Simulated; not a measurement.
# Rb4As2F8Li2, r2SCAN: a self-consistent calculation at fixed positions

Program: an electronic-structure code (development build), plane waves with its own PAW datasets. The cell is a known structure type with other elements put in, at an estimated volume. It was generated, and needn't be a real material.

## Input

Lengths are in Å, energies in eV and positions fractional. Keys for the starting density, mixing and convergence are left out.

```yaml
crystal:
  lattice:
    - [5.945746, 0.0, 0.0]
    - [2.972873, -5.980985, 0.0]
    - [0.0, 0.0, -8.093814]
  atoms:
    - { symbol: Rb, position: [0.3959, 0.2082, 0.0] }
    - { symbol: Rb, position: [0.6041, 0.7918, 0.5] }
    - { symbol: As, position: [0.3104, 0.3792, 0.5551] }
    - { symbol: As, position: [0.6896, 0.6208, 0.0551] }
    - { symbol: F, position: [0.1679, 0.6642, 0.5228] }
    - { symbol: F, position: [0.8321, 0.3358, 0.0228] }
    - { symbol: Rb, position: [0.9422, 0.1156, 0.3465] }
    - { symbol: Rb, position: [0.0578, 0.8844, 0.8465] }
    - { symbol: F, position: [0.3682, 0.2636, 0.3581] }
    - { symbol: F, position: [0.6318, 0.7364, 0.8581] }
    - { symbol: Li, position: [0.7935, 0.413, 0.7676] }
    - { symbol: Li, position: [0.2065, 0.587, 0.2676] }
    - { symbol: F, position: [0.1182, 0.2922, 0.6604] }
    - { symbol: F, position: [0.8818, 0.7078, 0.1604] }
    - { symbol: F, position: [0.5896, 0.2922, 0.6604] }
    - { symbol: F, position: [0.4104, 0.7078, 0.1604] }
kpoints:
  mp_grid: { grid: [4, 3, 3], shift: [0.0, 0.0, 0.5] }
magnetization:
  spin_polarized: false
scf:
  occupations: { method: methfessel_paxton, width: 0.165 }
  lower_state_search: "off"
hamiltonian:
  pseudopotentials: { kind: paw }
  xc: r2scan
basis:
  ecutwfc: 500
```

## Result

- Free energy: -29723.8738 eV per cell, -1857.7421 eV per atom (its zero depends on the PAW datasets)
- Energy extrapolated to zero smearing: -29723.8774 eV per cell
- Valence electrons: 128
- k-points at the start of the run: 14
- Spin: not polarised

Electrons near each atom are the smooth valence density's integral over a sphere (radii in Å: Rb 1.40, As 1.40, F 0.96, Li 1.40). The spheres may overlap, only waves up to 11 Å⁻¹ are summed, and the values aren't ionic charges.

| Atom | Electrons |
|---|---|
| Rb 1 | 7.49 |
| Rb 2 | 7.49 |
| As 3 | 16.50 |
| As 4 | 16.50 |
| F 5 | 6.84 |
| F 6 | 6.84 |
| Rb 7 | 7.49 |
| Rb 8 | 7.49 |
| F 9 | 6.84 |
| F 10 | 6.84 |
| Li 11 | 3.25 |
| Li 12 | 3.25 |
| F 13 | 6.85 |
| F 14 | 6.85 |
| F 15 | 6.85 |
| F 16 | 6.85 |

Long-wave Fourier components of the smooth valence density, as its integral over the cell times exp(-iG·r), in electrons:

| h k l | d, Å | Re | Im |
|---|---|---|---|
| 0 1 0 | 5.981 | -24.2 | 0.00 |
| 1 0 0 | 5.324 | -10.1 | 0.00 |
| 1 1 0 | 5.324 | -10.1 | 0.00 |
| 0 1 1 | 4.810 | 10.6 | 18.7 |
| 0 1 -1 | 4.810 | -10.6 | 18.7 |
| 1 0 1 | 4.448 | 2.93 | 29.1 |
| 1 0 -1 | 4.448 | -2.93 | 29.1 |
| 1 1 1 | 4.448 | -2.93 | -29.1 |
| 1 1 -1 | 4.448 | 2.93 | -29.1 |
| 0 0 2 | 4.047 | 19.5 | -16.7 |
| 0 1 2 | 3.352 | -11.5 | 21.5 |
| 0 1 -2 | 3.352 | -11.5 | -21.5 |
| 1 2 0 | 3.312 | 23.5 | 0.00 |
| 1 -1 0 | 3.312 | 23.5 | 0.00 |

This state isn't known to be the ground state.
